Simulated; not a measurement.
# Zn2Cr4Fe8, LDA: a self-consistent calculation at fixed positions

Program: an electronic-structure code (development build), plane waves with its own PAW datasets. The cell is a known structure type with other elements put in, at an estimated volume. It was generated, and needn't be a real material.

## Input

Lengths are in Å, energies in eV and positions fractional. Keys for the starting density, mixing and convergence are left out.

```yaml
crystal:
  lattice:
    - [0.0, 4.413253, 4.413253]
    - [4.413253, 0.0, 4.413253]
    - [4.413253, 4.413253, 0.0]
  atoms:
    - { symbol: Zn, position: [0.0, 0.0, 0.0] }
    - { symbol: Zn, position: [0.25, 0.25, 0.25] }
    - { symbol: Cr, position: [0.625, 0.625, 0.625] }
    - { symbol: Cr, position: [0.125, 0.625, 0.625] }
    - { symbol: Cr, position: [0.625, 0.625, 0.125] }
    - { symbol: Cr, position: [0.625, 0.125, 0.625] }
    - { symbol: Fe, position: [0.3849, 0.3849, 0.3849] }
    - { symbol: Fe, position: [0.4047, 0.8651, 0.8651] }
    - { symbol: Fe, position: [0.3849, 0.3849, 0.8453] }
    - { symbol: Fe, position: [0.8651, 0.4047, 0.8651] }
    - { symbol: Fe, position: [0.8453, 0.3849, 0.3849] }
    - { symbol: Fe, position: [0.8651, 0.8651, 0.8651] }
    - { symbol: Fe, position: [0.3849, 0.8453, 0.3849] }
    - { symbol: Fe, position: [0.8651, 0.8651, 0.4047] }
kpoints:
  mp_grid: { grid: [4, 4, 4], shift: [0.0, 0.0, 0.0] }
magnetization:
  spin_polarized: false
scf:
  occupations: { method: fermi_dirac }
  lower_state_search: "off"
hamiltonian:
  pseudopotentials: { kind: paw }
  xc: lda
basis:
  ecutwfc: 420
```

## Result

- Free energy: -55125.6560 eV per cell, -3937.5469 eV per atom (its zero depends on the PAW datasets)
- Energy extrapolated to zero smearing: -55125.3242 eV per cell
- Valence electrons: 208
- k-points at the start of the run: 8
- Spin: not polarised

Electrons near each atom are the smooth valence density's integral over a sphere (radii in Å: Zn 1.40, Cr 1.40, Fe 1.40). The spheres may overlap, only waves up to 11 Å⁻¹ are summed, and the values aren't ionic charges.

| Atom | Electrons |
|---|---|
| Zn 1 | 12.56 |
| Zn 2 | 12.56 |
| Cr 3 | 14.94 |
| Cr 4 | 14.94 |
| Cr 5 | 14.94 |
| Cr 6 | 14.94 |
| Fe 7 | 16.60 |
| Fe 8 | 16.60 |
| Fe 9 | 16.60 |
| Fe 10 | 16.60 |
| Fe 11 | 16.60 |
| Fe 12 | 16.60 |
| Fe 13 | 16.60 |
| Fe 14 | 16.60 |

Long-wave Fourier components of the smooth valence density, as its integral over the cell times exp(-iG·r), in electrons:

| h k l | d, Å | Re | Im |
|---|---|---|---|
| 0 0 1 | 5.096 | -14.0 | 14.0 |
| 0 1 0 | 5.096 | -14.0 | 14.0 |
| 1 0 0 | 5.096 | -14.0 | 14.0 |
| 1 1 1 | 5.096 | -14.0 | -14.0 |
| 0 1 -1 | 3.121 | 18.6 | 0.00 |
| 1 0 -1 | 3.121 | 18.6 | 0.00 |
| 1 1 2 | 3.121 | 18.6 | 0.00 |
| 1 2 1 | 3.121 | 18.6 | 0.00 |
| 1 -1 0 | 3.121 | 18.6 | 0.00 |
| 2 1 1 | 3.121 | 18.6 | 0.00 |
| 0 1 2 | 2.661 | 18.1 | 18.1 |
| 0 2 1 | 2.661 | 18.1 | 18.1 |
| 1 0 2 | 2.661 | 18.1 | 18.1 |
| 1 1 -1 | 2.661 | 18.1 | -18.1 |

This state isn't known to be the ground state.
